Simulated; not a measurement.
# KNi2In9, r2SCAN: a self-consistent calculation at fixed positions

Program: an electronic-structure code (development build), plane waves with its own PAW datasets. The cell is strained, with displaced atoms. It was generated, and needn't be a real material.

## Input

Lengths are in Å, energies in eV and positions fractional. Keys for the starting density, mixing and convergence are left out.

```yaml
crystal:
  lattice:
    - [4.59336, 7.874015, 0.188725]
    - [-4.187493, 7.639687, 0.193615]
    - [-0.002357, 0.106411, 4.153122]
  atoms:
    - { symbol: K, position: [0.99294, 0.016924, 0.004153] }
    - { symbol: Ni, position: [0.347141, 0.28086, 0.038358] }
    - { symbol: Ni, position: [0.674728, 0.669255, 0.956784] }
    - { symbol: In, position: [0.189963, 0.181759, 0.49398] }
    - { symbol: In, position: [0.789579, 0.399156, 0.472853] }
    - { symbol: In, position: [0.588673, 0.205189, 0.552829] }
    - { symbol: In, position: [0.781141, 0.778447, 0.461122] }
    - { symbol: In, position: [0.197121, 0.593487, 0.518178] }
    - { symbol: In, position: [0.400412, 0.793223, 0.444407] }
    - { symbol: In, position: [0.001508, 0.500889, 0.989442] }
    - { symbol: In, position: [0.474913, 0.510294, 0.082394] }
    - { symbol: In, position: [0.508092, 0.018977, 0.950365] }
kpoints:
  mp_grid: { grid: [3, 3, 4], shift: [0.5, 0.5, 0.5] }
magnetization:
  spin_polarized: false
scf:
  occupations: { method: fermi_dirac }
  lower_state_search: "off"
hamiltonian:
  pseudopotentials: { kind: paw }
  xc: r2scan
basis:
  ecutwfc: 500
```

## Result

- Free energy: -63738.7587 eV per cell, -5311.5632 eV per atom (its zero depends on the PAW datasets)
- Energy extrapolated to zero smearing: -63738.6708 eV per cell
- Valence electrons: 162
- k-points at the start of the run: 18
- Spin: not polarised

Electrons near each atom are the smooth valence density's integral over a sphere (radii in Å: K 1.40, Ni 1.38, In 1.40). The spheres may overlap, only waves up to 11 Å⁻¹ are summed, and the values aren't ionic charges.

| Atom | Electrons |
|---|---|
| K 1 | 7.85 |
| Ni 2 | 18.06 |
| Ni 3 | 17.64 |
| In 4 | 11.47 |
| In 5 | 11.43 |
| In 6 | 11.53 |
| In 7 | 11.50 |
| In 8 | 11.45 |
| In 9 | 11.47 |
| In 10 | 11.53 |
| In 11 | 11.55 |
| In 12 | 12.04 |

Long-wave Fourier components of the smooth valence density, as its integral over the cell times exp(-iG·r), in electrons:

| h k l | d, Å | Re | Im |
|---|---|---|---|
| 1 0 0 | 7.811 | -27.6 | 0.43 |
| 1 1 0 | 7.741 | -29.7 | -2.56 |
| 0 1 0 | 7.465 | -21.4 | -2.81 |
| 2 1 0 | 4.555 | 17.7 | -7.60 |
| 1 -1 0 | 4.386 | 15.8 | -5.81 |
| 1 2 0 | 4.349 | 15.3 | 2.81 |
| 0 0 1 | 4.149 | 7.49 | -4.20 |
| 2 0 0 | 3.906 | -4.60 | 0.68 |
| 2 2 0 | 3.871 | 3.46 | -3.70 |
| 1 1 1 | 3.736 | -20.0 | -2.92 |
| 0 2 0 | 3.732 | -12.9 | -15.2 |
| 1 0 1 | 3.699 | -18.8 | 2.10 |
| 0 1 1 | 3.669 | -7.90 | 2.07 |
| 1 0 -1 | 3.631 | -5.91 | -1.27 |

This state isn't known to be the ground state.
